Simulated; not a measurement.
# Pt3Mg3Nd3, PBE +U: a self-consistent calculation at fixed positions

Program: an electronic-structure code (development build), plane waves with its own PAW datasets. The cell matches entry 7222780 of the Crystallography Open Database, at 1.037 times its volume per atom.

## Input

Lengths are in Å, energies in eV and positions fractional. Keys for the starting density, mixing and convergence are left out.

```yaml
crystal:
  lattice:
    - [7.57978717, 0.0, 0.0]
    - [-3.78989359, 6.56429005, 0.0]
    - [0.0, 0.0, 4.16564372]
  atoms:
    - { symbol: Pt, position: [0.3333, 0.6667, 0.5] }
    - { symbol: Pt, position: [0.6667, 0.3333, 0.5] }
    - { symbol: Mg, position: [0.2414, 0.0, 0.5] }
    - { symbol: Mg, position: [0.7586, 0.7586, 0.5] }
    - { symbol: Mg, position: [0.0, 0.2414, 0.5] }
    - { symbol: Pt, position: [0.0, 0.0, 0.0] }
    - { symbol: Nd, position: [0.58663, 0.0, 0.0], spin: 3.0 }
    - { symbol: Nd, position: [0.41337, 0.41337, 0.0], spin: -3.0 }
    - { symbol: Nd, position: [0.0, 0.58663, 0.0], spin: 3.0 }
kpoints:
  mp_grid: { grid: [3, 3, 4], shift: [0.0, 0.0, 0.0] }
magnetization:
  spin_polarized: true
scf:
  occupations: { method: gaussian, width: 0.0327 }
hamiltonian:
  pseudopotentials: { kind: paw }
  xc: pbe
  hubbard:
    projectors: all-electron-ortho-atomic
    sites: [{ species: Nd, l: f, u_eff: 7.31 }]
basis:
  ecutwfc: 420
```

## Result

- Free energy: -65339.1172 eV per cell, -7259.9019 eV per atom (its zero depends on the PAW datasets)
- Energy extrapolated to zero smearing: -65339.1157 eV per cell
- Valence electrons: 126
- k-points at the start of the run: 19 (the crystal's symmetry wasn't imposed)
- Spin: collinear
- Total spin moment of the cell: about 3.1 μB

Electrons near each atom are the smooth valence density's integral over a sphere (radii in Å: Pt 1.40, Mg 1.40, Nd 1.40). The spheres may overlap, only waves up to 11 Å⁻¹ are summed, and the values aren't ionic charges. The spin moments are the program's own, from other spheres that don't overlap.

| Atom | Electrons | Spin moment, μB |
|---|---|---|
| Pt 1 | 16.97 | -0.01 |
| Pt 2 | 16.97 | -0.01 |
| Mg 3 | 9.05 | 0.00 |
| Mg 4 | 9.05 | 0.00 |
| Mg 5 | 9.05 | 0.00 |
| Pt 6 | 17.01 | 0.00 |
| Nd 7 | 11.44 | 3.04 |
| Nd 8 | 11.44 | -3.05 |
| Nd 9 | 11.44 | 3.04 |

Long-wave Fourier components of the smooth valence density, as its integral over the cell times exp(-iG·r), in electrons:

| h k l | d, Å | Re | Im |
|---|---|---|---|
| 0 1 0 | 6.564 | 1.87 | 0.00 |
| 1 -1 0 | 6.564 | 1.85 | 0.00 |
| 1 0 0 | 6.564 | 1.87 | 0.00 |
| 0 0 1 | 4.166 | -11.0 | 0.00 |
| 1 -2 0 | 3.790 | 21.9 | 1.18 |
| 1 1 0 | 3.790 | 21.9 | 1.19 |
| 2 -1 0 | 3.790 | 21.9 | -1.19 |
| 0 1 1 | 3.517 | 10.9 | 0.00 |
| 0 1 -1 | 3.517 | 10.9 | 0.00 |
| 1 -1 1 | 3.517 | 10.9 | 0.00 |
| 1 -1 -1 | 3.517 | 10.9 | 0.00 |
| 1 0 1 | 3.517 | 10.9 | 0.00 |
| 1 0 -1 | 3.517 | 10.9 | 0.00 |
| 0 2 0 | 3.282 | 6.58 | 0.00 |

This state isn't known to be the ground state. An open f shell has many self-consistent states, and a run often ends in a higher one.
